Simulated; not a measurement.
# Pb2Sb2O4Cl2, a composed functional: a self-consistent calculation at fixed positions

Program: an electronic-structure code (development build), plane waves with its own PAW datasets. The cell is strained, with displaced atoms. It was generated, and needn't be a real material.

## Input

Lengths are in Å, energies in eV and positions fractional. Keys for the starting density, mixing and convergence are left out.

```yaml
crystal:
  lattice:
    - [5.479419, 0.036339, -0.020031]
    - [2.700001, -5.91553, 0.002422]
    - [0.019477, 0.011068, -5.270916]
  atoms:
    - { symbol: Pb, position: [0.391016, 0.229632, 0.748578] }
    - { symbol: Pb, position: [0.620933, 0.749434, 0.256824] }
    - { symbol: Sb, position: [0.065386, 0.831377, 0.755368] }
    - { symbol: Sb, position: [0.907525, 0.179071, 0.243923] }
    - { symbol: O, position: [0.229164, 0.984099, 0.993367] }
    - { symbol: O, position: [0.785074, 0.991849, 0.515062] }
    - { symbol: O, position: [0.805479, 0.004144, 0.995516] }
    - { symbol: O, position: [0.191891, 0.984714, 0.50879] }
    - { symbol: Cl, position: [0.748706, 0.506424, 0.747847] }
    - { symbol: Cl, position: [0.239107, 0.507818, 0.253038] }
kpoints:
  mp_grid: { grid: [4, 3, 4], shift: [0.5, 0.5, 0.0] }
magnetization:
  spin_polarized: false
scf:
  occupations: { method: fermi_dirac }
  lower_state_search: "off"
hamiltonian:
  pseudopotentials: { kind: paw }
  xc: { exchange: r2scan, correlation: pbesol }
basis:
  ecutwfc: 500
```

## Result

- Free energy: -41343.3899 eV per cell, -4134.3390 eV per atom (its zero depends on the PAW datasets)
- Energy extrapolated to zero smearing: -41343.3899 eV per cell
- Valence electrons: 96
- k-points at the start of the run: 24
- Spin: not polarised

Electrons near each atom are the smooth valence density's integral over a sphere (radii in Å: Pb 1.40, Sb 1.40, O 0.95, Cl 1.28). The spheres may overlap, only waves up to 11 Å⁻¹ are summed, and the values aren't ionic charges.

| Atom | Electrons |
|---|---|
| Pb 1 | 11.82 |
| Pb 2 | 11.80 |
| Sb 3 | 13.90 |
| Sb 4 | 13.25 |
| O 5 | 5.79 |
| O 6 | 5.84 |
| O 7 | 5.93 |
| O 8 | 5.84 |
| Cl 9 | 6.27 |
| Cl 10 | 6.27 |

Long-wave Fourier components of the smooth valence density, as its integral over the cell times exp(-iG·r), in electrons:

| h k l | d, Å | Re | Im |
|---|---|---|---|
| 0 1 0 | 5.933 | 23.5 | 1.56 |
| 0 0 1 | 5.271 | 0.13 | 1.32 |
| 1 0 0 | 5.000 | 10.8 | 2.21 |
| 1 1 0 | 4.949 | 10.8 | 0.88 |
| 0 1 -1 | 3.949 | 0.67 | -3.68 |
| 0 1 1 | 3.933 | 0.32 | 2.20 |
| 1 0 1 | 3.643 | 12.8 | -0.25 |
| 1 1 1 | 3.617 | -14.4 | -1.13 |
| 1 0 -1 | 3.612 | -11.9 | -0.93 |
| 1 1 -1 | 3.599 | 15.9 | 0.23 |
| 1 -1 0 | 3.228 | 13.1 | -1.38 |
| 1 2 0 | 3.187 | 14.6 | 1.47 |
| 0 2 0 | 2.967 | 0.17 | 0.11 |
| 1 -1 1 | 2.762 | 32.0 | 1.17 |

This state isn't known to be the ground state.
